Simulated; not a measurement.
# AsBO4, Hartree-Fock: a self-consistent calculation at fixed positions

Program: an electronic-structure code (development build), plane waves with its own PAW datasets. The cell matches entry 1010300 of the Crystallography Open Database, at 1.033 times its volume per atom.

## Input

Lengths are in Å, energies in eV and positions fractional. Keys for the starting density, mixing and convergence are left out.

```yaml
crystal:
  lattice:
    - [0.0, 4.505938, 0.0]
    - [4.505938, 0.0, 0.0]
    - [2.252969, 2.252969, -3.434539]
  atoms:
    - { symbol: As, position: [0.0, 0.0, 0.0] }
    - { symbol: B, position: [0.75, 0.25, 0.5] }
    - { symbol: O, position: [0.4, 0.3, 0.72] }
    - { symbol: O, position: [0.7, 0.12, 0.28] }
    - { symbol: O, position: [0.88, 0.98, 0.72] }
    - { symbol: O, position: [0.02, 0.6, 0.28] }
kpoints:
  mp_grid: { grid: [3, 3, 3], shift: [0, 0, 0] }
magnetization:
  spin_polarized: false
scf:
  occupations: { method: fermi_dirac, width: 0.0101 }
hamiltonian:
  pseudopotentials: { kind: paw }
  xc: hf
basis:
  ecutwfc: 420
```

## Result

The hybrid ran on the mesh above. Its free energy and density were then corrected to a 5×5×5 mesh, by adding the change that a PBE run showed between the two meshes.

- Free energy: -7208.2242 eV per cell, -1201.3707 eV per atom (its zero depends on the PAW datasets)
- Valence electrons: 42
- k-points at the start of the run: 6
- Spin: not polarised

Electrons near each atom are the smooth valence density's integral over a sphere (radii in Å: As 1.40, B 1.15, O 0.95). The spheres may overlap, only waves up to 11 Å⁻¹ are summed, and the values aren't ionic charges.

| Atom | Electrons |
|---|---|
| As 1 | 16.76 |
| B 2 | 4.53 |
| O 3 | 6.02 |
| O 4 | 6.02 |
| O 5 | 6.02 |
| O 6 | 6.02 |

Long-wave Fourier components of the smooth valence density, as its integral over the cell times exp(-iG·r), in electrons:

| h k l | d, Å | Re | Im |
|---|---|---|---|
| 0 1 0 | 3.768 | 13.9 | -6.08 |
| 0 1 1 | 3.768 | 13.9 | 6.08 |
| 1 0 0 | 3.768 | 13.9 | 6.08 |
| 1 0 1 | 3.768 | 13.9 | -6.08 |
| 0 0 1 | 3.434 | 5.49 | 0.00 |
| 1 1 1 | 3.186 | 8.26 | 0.00 |
| 1 -1 0 | 3.186 | 8.26 | 0.00 |
| 1 1 0 | 2.336 | 8.87 | 12.4 |
| 1 1 2 | 2.336 | 8.87 | -12.4 |
| 1 -1 1 | 2.336 | 8.87 | 12.4 |
| 1 -1 -1 | 2.336 | 8.87 | -12.4 |
| 0 2 1 | 2.253 | -1.55 | 0.00 |
| 2 0 1 | 2.253 | -1.55 | 0.00 |
| 0 1 2 | 2.041 | 4.64 | 1.52 |

This state isn't known to be the ground state.
